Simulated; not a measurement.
# Ag4I4, revPBE: a self-consistent calculation at fixed positions

Program: an electronic-structure code (development build), plane waves with its own PAW datasets. The cell is strained, with displaced atoms. It was generated, and needn't be a real material.

## Input

Lengths are in Å, energies in eV and positions fractional. Keys for the starting density, mixing and convergence are left out.

```yaml
crystal:
  lattice:
    - [6.877874, 3.979709, 0.075354]
    - [-2.291849, 3.978365, 0.021351]
    - [0.044181, 0.065848, 7.35803]
  atoms:
    - { symbol: Ag, position: [0.157631, 0.546216, 0.990161] }
    - { symbol: Ag, position: [0.689691, 0.008549, 0.001535] }
    - { symbol: Ag, position: [0.347722, 0.016346, 0.515593] }
    - { symbol: Ag, position: [0.838393, 0.497451, 0.524034] }
    - { symbol: I, position: [0.169107, 0.50775, 0.379145] }
    - { symbol: I, position: [0.675496, 0.00949, 0.376842] }
    - { symbol: I, position: [0.329411, 0.004136, 0.897064] }
    - { symbol: I, position: [0.83411, 0.528919, 0.898283] }
kpoints:
  mp_grid: { grid: [3, 4, 3], shift: [0.0, 0.5, 0.0] }
magnetization:
  spin_polarized: false
scf:
  occupations: { method: cold, width: 0.0937 }
  lower_state_search: "off"
hamiltonian:
  pseudopotentials: { kind: paw }
  xc: revpbe
basis:
  ecutwfc: 420
```

## Result

- Free energy: -60464.4242 eV per cell, -7558.0530 eV per atom (its zero depends on the PAW datasets)
- Energy extrapolated to zero smearing: -60464.4242 eV per cell
- Valence electrons: 144
- k-points at the start of the run: 18
- Spin: not polarised

Electrons near each atom are the smooth valence density's integral over a sphere (radii in Å: Ag 1.40, I 1.40). The spheres may overlap, only waves up to 11 Å⁻¹ are summed, and the values aren't ionic charges.

| Atom | Electrons |
|---|---|
| Ag 1 | 18.10 |
| Ag 2 | 18.08 |
| Ag 3 | 17.99 |
| Ag 4 | 18.00 |
| I 5 | 15.14 |
| I 6 | 15.16 |
| I 7 | 15.17 |
| I 8 | 15.23 |

Long-wave Fourier components of the smooth valence density, as its integral over the cell times exp(-iG·r), in electrons:

| h k l | d, Å | Re | Im |
|---|---|---|---|
| 1 0 0 | 7.945 | 3.25 | 2.24 |
| 0 0 1 | 7.357 | 2.66 | 2.35 |
| 1 0 1 | 5.450 | 4.42 | 1.82 |
| 1 0 -1 | 5.347 | 2.93 | 0.05 |
| 0 1 0 | 4.591 | 0.78 | 3.72 |
| 1 1 0 | 3.978 | -51.0 | 6.73 |
| 2 0 0 | 3.973 | -54.9 | 4.14 |
| 1 -1 0 | 3.972 | -55.5 | -3.84 |
| 0 1 1 | 3.911 | -0.47 | 5.07 |
| 0 1 -1 | 3.879 | 2.17 | 8.47 |
| 0 0 2 | 3.678 | 63.7 | 40.6 |
| 1 1 1 | 3.526 | 31.9 | 15.8 |
| 2 0 1 | 3.524 | -32.5 | -18.5 |
| 1 -1 1 | 3.497 | 27.6 | 14.9 |

This state isn't known to be the ground state.
